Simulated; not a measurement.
# LiBe2B2O6, r2SCAN: a self-consistent calculation at fixed positions

Program: an electronic-structure code (development build), plane waves with its own PAW datasets. The cell is a crystal's, with a point defect. It was generated, and needn't be a real material.

## Input

Lengths are in Å, energies in eV and positions fractional. Keys for the starting density, mixing and convergence are left out.

```yaml
crystal:
  lattice:
    - [4.65541, -0.017573, 0.056586]
    - [2.269252, 4.16743, 0.03417]
    - [1.892375, 1.521206, 5.531415]
  atoms:
    - { symbol: Li, position: [0.266383, 0.870591, 0.834665] }
    - { symbol: Be, position: [0.354047, 0.724987, 0.345721] }
    - { symbol: Be, position: [0.649389, 0.266067, 0.656692] }
    - { symbol: B, position: [0.077521, 0.406081, 0.267379] }
    - { symbol: B, position: [0.934559, 0.594695, 0.726885] }
    - { symbol: O, position: [0.129645, 0.69287, 0.210941] }
    - { symbol: O, position: [0.8827, 0.307558, 0.79043] }
    - { symbol: O, position: [0.328078, 0.101132, 0.26258] }
    - { symbol: O, position: [0.676921, 0.897733, 0.742494] }
    - { symbol: O, position: [0.2573, 0.570418, 0.662774] }
    - { symbol: O, position: [0.740548, 0.425721, 0.335937] }
kpoints:
  mp_grid: { grid: [5, 5, 3], shift: [0.5, 0.5, 0.5] }
magnetization:
  spin_polarized: false
scf:
  occupations: { method: fermi_dirac }
  lower_state_search: "off"
hamiltonian:
  pseudopotentials: { kind: paw }
  xc: r2scan
total_charge: -1
basis:
  ecutwfc: 500
```

## Result

- Free energy: -4124.9248 eV per cell, -374.9932 eV per atom (its zero depends on the PAW datasets)
- Energy extrapolated to zero smearing: -4124.9248 eV per cell
- Valence electrons: 50
- k-points at the start of the run: 38
- Spin: not polarised

Electrons near each atom are the smooth valence density's integral over a sphere (radii in Å: Li 1.40, Be 1.31, B 1.15, O 0.95). The spheres may overlap, only waves up to 11 Å⁻¹ are summed, and the values aren't ionic charges.

| Atom | Electrons |
|---|---|
| Li 1 | 3.53 |
| Be 2 | 4.19 |
| Be 3 | 4.02 |
| B 4 | 5.05 |
| B 5 | 5.27 |
| O 6 | 5.96 |
| O 7 | 5.96 |
| O 8 | 5.96 |
| O 9 | 6.00 |
| O 10 | 6.02 |
| O 11 | 5.94 |

Long-wave Fourier components of the smooth valence density, as its integral over the cell times exp(-iG·r), in electrons:

| h k l | d, Å | Re | Im |
|---|---|---|---|
| 0 0 1 | 5.506 | -4.42 | 1.86 |
| 1 0 0 | 4.033 | 3.79 | -2.36 |
| 0 1 0 | 4.022 | -6.00 | 1.40 |
| 1 1 1 | 3.880 | -3.36 | -0.22 |
| 0 1 1 | 3.766 | 2.09 | 2.01 |
| 1 1 0 | 3.685 | -0.36 | -1.38 |
| 1 0 1 | 3.568 | -5.22 | -0.55 |
| 1 0 -1 | 3.010 | 8.58 | -1.12 |
| 0 1 -1 | 2.898 | 6.10 | -0.30 |
| 1 1 2 | 2.826 | 16.7 | 1.36 |
| 0 0 2 | 2.753 | -23.3 | 1.78 |
| 0 1 2 | 2.624 | 6.42 | 0.71 |
| 1 1 -1 | 2.609 | 1.54 | -1.28 |
| 1 0 2 | 2.488 | -9.19 | 0.72 |

This state isn't known to be the ground state.
